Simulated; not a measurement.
# O2N4H8C2, a composed functional: a self-consistent calculation at fixed positions

Program: an electronic-structure code (development build), plane waves with its own PAW datasets. The cell matches entry 1566506 of the Crystallography Open Database, at 1.024 times its volume per atom.

## Input

Lengths are in Å, energies in eV and positions fractional. Keys for the starting density, mixing and convergence are left out.

```yaml
crystal:
  lattice:
    - [5.62170919, 0.0, 0.0]
    - [0.0, 5.62170919, 0.0]
    - [0.0, 0.0, 4.72271948]
  atoms:
    - { symbol: O, position: [0.0, 0.5, 0.59624] }
    - { symbol: O, position: [0.5, 0.0, 0.40376] }
    - { symbol: "N", position: [0.14478, 0.64478, 0.1785] }
    - { symbol: "N", position: [0.64478, 0.85522, 0.8215] }
    - { symbol: "N", position: [0.85522, 0.35522, 0.1785] }
    - { symbol: "N", position: [0.35522, 0.14478, 0.8215] }
    - { symbol: H, position: [0.2552, 0.7552, 0.2858] }
    - { symbol: H, position: [0.7552, 0.7448, 0.7142] }
    - { symbol: H, position: [0.7448, 0.2448, 0.2858] }
    - { symbol: H, position: [0.2448, 0.2552, 0.7142] }
    - { symbol: H, position: [0.1429, 0.6429, 0.9645] }
    - { symbol: H, position: [0.6429, 0.8571, 0.0355] }
    - { symbol: H, position: [0.8571, 0.3571, 0.9645] }
    - { symbol: H, position: [0.3571, 0.1429, 0.0355] }
    - { symbol: C, position: [0.0, 0.5, 0.32826] }
    - { symbol: C, position: [0.5, 0.0, 0.67174] }
kpoints:
  mp_grid: { grid: [3, 3, 4], shift: [0.0, 0.0, 0.5] }
magnetization:
  spin_polarized: false
scf:
  occupations: { method: fermi_dirac }
  lower_state_search: "off"
hamiltonian:
  pseudopotentials: { kind: paw }
  xc:
    exchange: { pbe: { weight: 1.0, kappa: 0.555, mu: 0.1883 } }
    correlation: pbe
basis:
  ecutwfc: 420
```

## Result

- Free energy: -3278.5619 eV per cell, -204.9101 eV per atom (its zero depends on the PAW datasets)
- Energy extrapolated to zero smearing: -3278.5619 eV per cell
- Valence electrons: 48
- k-points at the start of the run: 6
- Spin: not polarised

Electrons near each atom are the smooth valence density's integral over a sphere (radii in Å: O 0.95, N 1.02, H 0.66, C 1.06). The spheres may overlap, only waves up to 11 Å⁻¹ are summed, and the values aren't ionic charges.

| Atom | Electrons |
|---|---|
| O 1 | 5.95 |
| O 2 | 5.95 |
| N 3 | 5.62 |
| N 4 | 5.62 |
| N 5 | 5.62 |
| N 6 | 5.62 |
| H 7 | 0.94 |
| H 8 | 0.94 |
| H 9 | 0.94 |
| H 10 | 0.94 |
| H 11 | 0.95 |
| H 12 | 0.95 |
| H 13 | 0.95 |
| H 14 | 0.95 |
| C 15 | 5.55 |
| C 16 | 5.55 |

Long-wave Fourier components of the smooth valence density, as its integral over the cell times exp(-iG·r), in electrons:

| h k l | d, Å | Re | Im |
|---|---|---|---|
| 0 0 1 | 4.723 | -1.86 | 0.00 |
| 1 1 0 | 3.975 | -22.6 | 0.00 |
| 1 -1 0 | 3.975 | -22.6 | 0.00 |
| 0 1 1 | 3.616 | 0.00 | 6.94 |
| 0 1 -1 | 3.616 | 0.00 | -6.94 |
| 1 0 1 | 3.616 | 0.00 | -6.94 |
| 1 0 -1 | 3.616 | 0.00 | 6.94 |
| 1 1 1 | 3.041 | 6.37 | -9.72 |
| 1 1 -1 | 3.041 | 6.37 | 9.72 |
| 1 -1 1 | 3.041 | 6.37 | 9.72 |
| 1 -1 -1 | 3.041 | 6.37 | -9.72 |
| 0 2 0 | 2.811 | 6.74 | 0.00 |
| 2 0 0 | 2.811 | 6.74 | 0.00 |
| 1 2 0 | 2.514 | -10.4 | 0.00 |

This state isn't known to be the ground state.
